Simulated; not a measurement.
# Mg2S6P2, r2SCAN: a self-consistent calculation at fixed positions

Program: an electronic-structure code (development build), plane waves with its own PAW datasets. The cell is a known structure type with other elements put in, then strained and with its atoms displaced. It was generated, and needn't be a real material.

## Input

Lengths are in Å, energies in eV and positions fractional. Keys for the starting density, mixing and convergence are left out.

```yaml
crystal:
  lattice:
    - [5.835797, -0.004028, 0.02643]
    - [-2.921387, 5.16949, -0.004785]
    - [0.030107, -3.434749, 6.184166]
  atoms:
    - { symbol: Mg, position: [0.189778, 0.338498, 0.512303] }
    - { symbol: Mg, position: [0.828691, 0.675992, 0.478066] }
    - { symbol: S, position: [0.425176, 0.202708, 0.266987] }
    - { symbol: S, position: [0.09959, 0.525893, 0.25542] }
    - { symbol: S, position: [0.743276, 0.838398, 0.23432] }
    - { symbol: S, position: [0.559824, 0.829546, 0.762518] }
    - { symbol: S, position: [0.890786, 0.490815, 0.750942] }
    - { symbol: S, position: [0.271622, 0.179903, 0.779592] }
    - { symbol: P, position: [0.457655, 0.882938, 0.334566] }
    - { symbol: P, position: [0.559824, 0.125813, 0.682412] }
kpoints:
  mp_grid: { grid: [4, 4, 3], shift: [0.0, 0.5, 0.0] }
magnetization:
  spin_polarized: false
scf:
  occupations: { method: fermi_dirac }
  lower_state_search: "off"
hamiltonian:
  pseudopotentials: { kind: paw }
  xc: r2scan
basis:
  ecutwfc: 500
```

## Result

- Free energy: -10813.5411 eV per cell, -1081.3541 eV per atom (its zero depends on the PAW datasets)
- Energy extrapolated to zero smearing: -10813.5411 eV per cell
- Valence electrons: 66
- k-points at the start of the run: 24
- Spin: not polarised

Electrons near each atom are the smooth valence density's integral over a sphere (radii in Å: Mg 1.40, S 1.32, P 1.39). The spheres may overlap, only waves up to 11 Å⁻¹ are summed, and the values aren't ionic charges.

| Atom | Electrons |
|---|---|
| Mg 1 | 9.21 |
| Mg 2 | 9.17 |
| S 3 | 5.46 |
| S 4 | 5.62 |
| S 5 | 5.67 |
| S 6 | 5.52 |
| S 7 | 5.65 |
| S 8 | 5.63 |
| P 9 | 5.71 |
| P 10 | 5.94 |

Long-wave Fourier components of the smooth valence density, as the integral over the cell of the density times exp(-iG·r), in electrons:

| h k l | d, Å | Re | Im |
|---|---|---|---|
| 0 0 1 | 6.190 | -20.0 | -0.34 |
| 0 1 -1 | 4.974 | 0.64 | -0.60 |
| 1 0 0 | 4.910 | -0.98 | -0.24 |
| 1 -1 0 | 4.896 | 3.97 | -0.53 |
| 0 1 0 | 4.521 | -4.73 | 0.07 |
| 1 -1 1 | 4.471 | -4.59 | -0.96 |
| 1 0 -1 | 4.438 | -3.88 | 1.50 |
| 0 1 -2 | 3.448 | -4.35 | 0.09 |
| 1 0 1 | 3.443 | -4.31 | -0.45 |
| 1 -1 -1 | 3.418 | -6.88 | 1.40 |
| 0 0 2 | 3.095 | -4.09 | 2.78 |
| 0 1 1 | 3.020 | 9.96 | 0.23 |
| 1 -1 2 | 3.008 | 12.1 | 0.91 |
| 1 0 -2 | 2.984 | 8.75 | -0.29 |

This state isn't known to be the ground state.
